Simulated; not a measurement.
# Os2As4, HSE06: a self-consistent calculation at fixed positions

Program: an electronic-structure code (development build), plane waves with its own PAW datasets. The cell is a known structure type with other elements put in, at an estimated volume. It was generated, and needn't be a real material.

## Input

Lengths are in Å, energies in eV and positions fractional. Keys for the starting density, mixing and convergence are left out.

```yaml
crystal:
  lattice:
    - [5.305837, 0.0, 0.0]
    - [0.0, 6.129634, 0.0]
    - [0.0, 0.0, 3.03064]
  atoms:
    - { symbol: Os, position: [0.0, 0.0, 0.0] }
    - { symbol: Os, position: [0.5, 0.5, 0.5] }
    - { symbol: As, position: [0.1614, 0.3725, 0.0] }
    - { symbol: As, position: [0.8386, 0.6275, 0.0] }
    - { symbol: As, position: [0.6614, 0.1275, 0.5] }
    - { symbol: As, position: [0.3386, 0.8725, 0.5] }
kpoints:
  mp_grid: { grid: [2, 2, 4], shift: [0, 0, 0] }
magnetization:
  spin_polarized: false
scf:
  occupations: { method: fermi_dirac, width: 0.01 }
hamiltonian:
  pseudopotentials: { kind: paw }
  xc: hse06
basis:
  ecutwfc: 420
```

## Result

The hybrid ran on the mesh above. Its free energy and density were then corrected to a 4×3×6 mesh, by adding the change that a PBE run showed between the two meshes.

- Free energy: -42202.7967 eV per cell, -7033.7994 eV per atom (its zero depends on the PAW datasets)
- Valence electrons: 92
- k-points at the start of the run: 12
- Spin: not polarised

Electrons near each atom are the smooth valence density's integral over a sphere (radii in Å: Os 1.40, As 1.40). The spheres may overlap, only waves up to 11 Å⁻¹ are summed, and the values aren't ionic charges.

| Atom | Electrons |
|---|---|
| Os 1 | 15.20 |
| Os 2 | 15.20 |
| As 3 | 14.49 |
| As 4 | 14.49 |
| As 5 | 14.49 |
| As 6 | 14.49 |

Long-wave Fourier components of the smooth valence density, as its integral over the cell times exp(-iG·r), in electrons:

| h k l | d, Å | Re | Im |
|---|---|---|---|
| 1 1 0 | 4.012 | 5.85 | 0.00 |
| 1 -1 0 | 4.012 | 5.85 | 0.00 |
| 0 2 0 | 3.065 | 17.2 | 0.00 |
| 0 1 1 | 2.717 | -9.69 | 0.00 |
| 0 1 -1 | 2.717 | -9.69 | 0.00 |
| 1 2 0 | 2.654 | 31.0 | 0.00 |
| 1 -2 0 | 2.654 | -31.0 | 0.00 |
| 2 0 0 | 2.653 | -0.55 | 0.00 |
| 1 0 1 | 2.632 | 35.2 | 0.00 |
| 1 0 -1 | 2.632 | 35.2 | 0.00 |
| 2 1 0 | 2.435 | -22.2 | 0.00 |
| 2 -1 0 | 2.435 | 22.2 | 0.00 |
| 1 1 1 | 2.418 | -20.8 | 0.00 |
| 1 1 -1 | 2.418 | -20.8 | 0.00 |

This state isn't known to be the ground state.
